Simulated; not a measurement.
# EuPd3B, PBE: a self-consistent calculation at fixed positions

Program: an electronic-structure code (development build), plane waves with its own PAW datasets. The cell matches entry 1511115 of the Crystallography Open Database, at 1.026 times its volume per atom.

## Input

Lengths are in Å, energies in eV and positions fractional. Keys for the starting density, mixing and convergence are left out.

```yaml
crystal:
  lattice:
    - [4.23215806, 0.0, 0.0]
    - [0.0, 4.23215806, 0.0]
    - [0.0, 0.0, 4.23215806]
  atoms:
    - { symbol: Eu, position: [0.0, 0.0, 0.0] }
    - { symbol: Pd, position: [0.0, 0.5, 0.5] }
    - { symbol: Pd, position: [0.5, 0.0, 0.5] }
    - { symbol: Pd, position: [0.5, 0.5, 0.0] }
    - { symbol: B, position: [0.5, 0.5, 0.5] }
kpoints:
  mp_grid: { grid: [4, 4, 4], shift: [0.0, 0.0, 0.0] }
magnetization:
  spin_polarized: true
scf:
  occupations: { method: fermi_dirac }
hamiltonian:
  pseudopotentials: { kind: paw }
  xc: pbe
basis:
  ecutwfc: 420
```

## Result

- Free energy: -29843.2781 eV per cell, -5968.6556 eV per atom (its zero depends on the PAW datasets)
- Energy extrapolated to zero smearing: -29843.1627 eV per cell
- Valence electrons: 74
- k-points at the start of the run: 10
- Spin: collinear
- Total spin moment of the cell: about 6.8 μB

Electrons near each atom are the smooth valence density's integral over a sphere (radii in Å: Eu 1.40, Pd 1.40, B 1.15). The spheres may overlap, only waves up to 11 Å⁻¹ are summed, and the values aren't ionic charges. The spin moments are the program's own, from other spheres that don't overlap.

| Atom | Electrons | Spin moment, μB |
|---|---|---|
| Eu 1 | 14.94 | 6.58 |
| Pd 2 | 17.55 | -0.01 |
| Pd 3 | 17.55 | -0.01 |
| Pd 4 | 17.55 | -0.01 |
| B 5 | 3.24 | -0.01 |

Long-wave Fourier components of the smooth valence density, as its integral over the cell times exp(-iG·r), in electrons:

| h k l | d, Å | Re | Im |
|---|---|---|---|
| 0 0 1 | 4.232 | -3.93 | 0.00 |
| 0 1 0 | 4.232 | -3.93 | 0.00 |
| 1 0 0 | 4.232 | -3.93 | 0.00 |
| 0 1 1 | 2.993 | -0.63 | 0.00 |
| 0 1 -1 | 2.993 | -0.63 | 0.00 |
| 1 0 1 | 2.993 | -0.63 | 0.00 |
| 1 0 -1 | 2.993 | -0.63 | 0.00 |
| 1 1 0 | 2.993 | -0.63 | 0.00 |
| 1 -1 0 | 2.993 | -0.63 | 0.00 |
| 1 1 1 | 2.443 | 35.7 | 0.00 |
| 1 1 -1 | 2.443 | 35.7 | 0.00 |
| 1 -1 1 | 2.443 | 35.7 | 0.00 |
| 1 -1 -1 | 2.443 | 35.7 | 0.00 |
| 0 0 2 | 2.116 | 31.1 | 0.00 |

This state isn't known to be the ground state.
